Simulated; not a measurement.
# NC3OH7, PBE: a self-consistent calculation at fixed positions

Program: an electronic-structure code (development build), plane waves with its own PAW datasets. The system is an isolated atom, molecule or cluster in a periodic box.

## Input

Lengths are in Å, energies in eV and positions fractional. Keys for the starting density, mixing and convergence are left out.

```yaml
crystal:
  lattice:
    - [12.306891, 0.0, 0.0]
    - [0.0, 11.009895, 0.0]
    - [0.0, 0.0, 11.046928]
  atoms:
    - { symbol: "N", position: [0.408564947, 0.41479327, 0.447897173] }
    - { symbol: C, position: [0.507608193, 0.452218201, 0.51166334] }
    - { symbol: C, position: [0.494503863, 0.580683066, 0.558903506] }
    - { symbol: O, position: [0.324153035, 0.402789461, 0.502552484] }
    - { symbol: C, position: [0.603547764, 0.448598306, 0.425225146] }
    - { symbol: H, position: [0.520183513, 0.398166965, 0.586860627] }
    - { symbol: H, position: [0.453390804, 0.637660832, 0.487803044] }
    - { symbol: H, position: [0.445716163, 0.581623305, 0.638875528] }
    - { symbol: H, position: [0.572089106, 0.62085405, 0.576763697] }
    - { symbol: H, position: [0.595421161, 0.515906555, 0.361124472] }
    - { symbol: H, position: [0.675846965, 0.452111707, 0.474393007] }
    - { symbol: H, position: [0.604881455, 0.362339168, 0.377875698] }
kpoints:
  mp_grid: { grid: [1, 1, 1], shift: [0.0, 0.0, 0.0] }
magnetization:
  spin_polarized: false
scf:
  occupations: { method: gaussian, width: 0.031 }
  lower_state_search: "off"
hamiltonian:
  pseudopotentials: { kind: paw }
  xc: pbe
basis:
  ecutwfc: 420
```

## Result

- Free energy: -1813.4893 eV per cell, -151.1241 eV per atom (its zero depends on the PAW datasets)
- Energy extrapolated to zero smearing: -1813.4893 eV per cell
- Valence electrons: 30
- k-points at the start of the run: 1
- Spin: not polarised

Electrons near each atom are the smooth valence density's integral over a sphere (radii in Å: N 1.02, C 1.06, O 0.95, H 0.66). The spheres may overlap, only waves up to 11 Å⁻¹ are summed, and the values aren't ionic charges.

| Atom | Electrons |
|---|---|
| N 1 | 5.65 |
| C 2 | 4.85 |
| C 3 | 4.66 |
| O 4 | 5.94 |
| C 5 | 4.79 |
| H 6 | 0.95 |
| H 7 | 0.84 |
| H 8 | 0.90 |
| H 9 | 0.90 |
| H 10 | 0.95 |
| H 11 | 0.94 |
| H 12 | 0.89 |

Long-wave Fourier components of the smooth valence density, as its integral over the cell times exp(-iG·r), in electrons:

| h k l | d, Å | Re | Im |
|---|---|---|---|
| 1 0 0 | 12.307 | -23.2 | -3.71 |
| 0 0 1 | 11.047 | -26.8 | -1.56 |
| 0 1 0 | 11.010 | -25.1 | -6.03 |
| 1 0 1 | 8.221 | 21.7 | 4.71 |
| 1 0 -1 | 8.221 | 19.3 | 3.29 |
| 1 1 0 | 8.206 | 16.7 | 5.87 |
| 1 -1 0 | 8.206 | 22.1 | -0.54 |
| 0 1 1 | 7.798 | 19.7 | 7.10 |
| 0 1 -1 | 7.798 | 25.0 | 4.21 |
| 1 1 1 | 6.587 | -13.3 | -6.81 |
| 1 1 -1 | 6.587 | -15.5 | -5.03 |
| 1 -1 1 | 6.587 | -23.3 | -0.43 |
| 1 -1 -1 | 6.587 | -16.7 | 0.58 |
| 2 0 0 | 6.153 | 9.20 | 2.79 |

This state isn't known to be the ground state.
